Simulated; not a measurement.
# C4O8, r2SCAN: a self-consistent calculation at fixed positions

Program: an electronic-structure code (development build), plane waves with its own PAW datasets. The cell is strained, with displaced atoms. It was generated, and needn't be a real material.

## Input

Lengths are in Å, energies in eV and positions fractional. Keys for the starting density, mixing and convergence are left out.

```yaml
crystal:
  lattice:
    - [5.75003528, 0.07854451, -0.02508329]
    - [0.07854451, 5.73439878, -0.04794613]
    - [-0.02508329, -0.04794613, 5.81643939]
  atoms:
    - { symbol: C, position: [0.01193226, 0.01568325, 0.98818616] }
    - { symbol: C, position: [0.51012632, 0.98956657, 0.51485766] }
    - { symbol: C, position: [0.4935067, 0.51029196, 0.99915802] }
    - { symbol: C, position: [0.0003781, 0.50788122, 0.47680502] }
    - { symbol: O, position: [0.10914864, 0.08418014, 0.11466497] }
    - { symbol: O, position: [0.40832339, 0.88594424, 0.61176716] }
    - { symbol: O, position: [0.62557952, 0.38562197, 0.89547684] }
    - { symbol: O, position: [0.88017457, 0.60229517, 0.39098666] }
    - { symbol: O, position: [0.8882434, 0.86410184, 0.89878961] }
    - { symbol: O, position: [0.60878482, 0.13065872, 0.41147074] }
    - { symbol: O, position: [0.39529031, 0.60486842, 0.10545748] }
    - { symbol: O, position: [0.12219401, 0.39378591, 0.60716959] }
kpoints:
  mp_grid: { grid: [3, 3, 3], shift: [0.0, 0.0, 0.0] }
magnetization:
  spin_polarized: false
scf:
  occupations: { method: tetrahedron }
  lower_state_search: "off"
hamiltonian:
  pseudopotentials: { kind: paw }
  xc: r2scan
basis:
  ecutwfc: 500
```

## Result

- Free energy: -5542.6197 eV per cell, -461.8850 eV per atom (its zero depends on the PAW datasets)
- Valence electrons: 64
- k-points at the start of the run: 14
- Spin: not polarised

Electrons near each atom are the smooth valence density's integral over a sphere (radii in Å: C 1.06, O 0.95). The spheres may overlap, only waves up to 11 Å⁻¹ are summed, and the values aren't ionic charges.

| Atom | Electrons |
|---|---|
| C 1 | 6.55 |
| C 2 | 6.74 |
| C 3 | 6.91 |
| C 4 | 6.69 |
| O 5 | 6.36 |
| O 6 | 6.32 |
| O 7 | 6.00 |
| O 8 | 6.37 |
| O 9 | 5.90 |
| O 10 | 6.02 |
| O 11 | 6.41 |
| O 12 | 5.95 |

Long-wave Fourier components of the smooth valence density, as its integral over the cell times exp(-iG·r), in electrons:

| h k l | d, Å | Re | Im |
|---|---|---|---|
| 0 0 1 | 5.816 | -0.17 | 0.46 |
| 1 0 0 | 5.748 | -0.72 | 1.01 |
| 0 1 0 | 5.732 | -1.00 | 0.75 |
| 0 1 -1 | 4.116 | 0.40 | 0.77 |
| 1 1 0 | 4.115 | 0.14 | -0.06 |
| 1 0 -1 | 4.105 | 1.28 | 0.86 |
| 1 0 1 | 4.071 | 0.63 | -1.36 |
| 0 1 1 | 4.049 | -0.09 | 2.07 |
| 1 -1 0 | 4.005 | -0.01 | -1.17 |
| 1 1 -1 | 3.388 | 27.1 | 0.55 |
| 1 1 1 | 3.332 | 25.4 | -2.18 |
| 1 -1 1 | 3.307 | 24.7 | -2.27 |
| 1 -1 -1 | 3.290 | 26.7 | -0.26 |
| 0 0 2 | 2.908 | 16.3 | -0.15 |

This state isn't known to be the ground state.
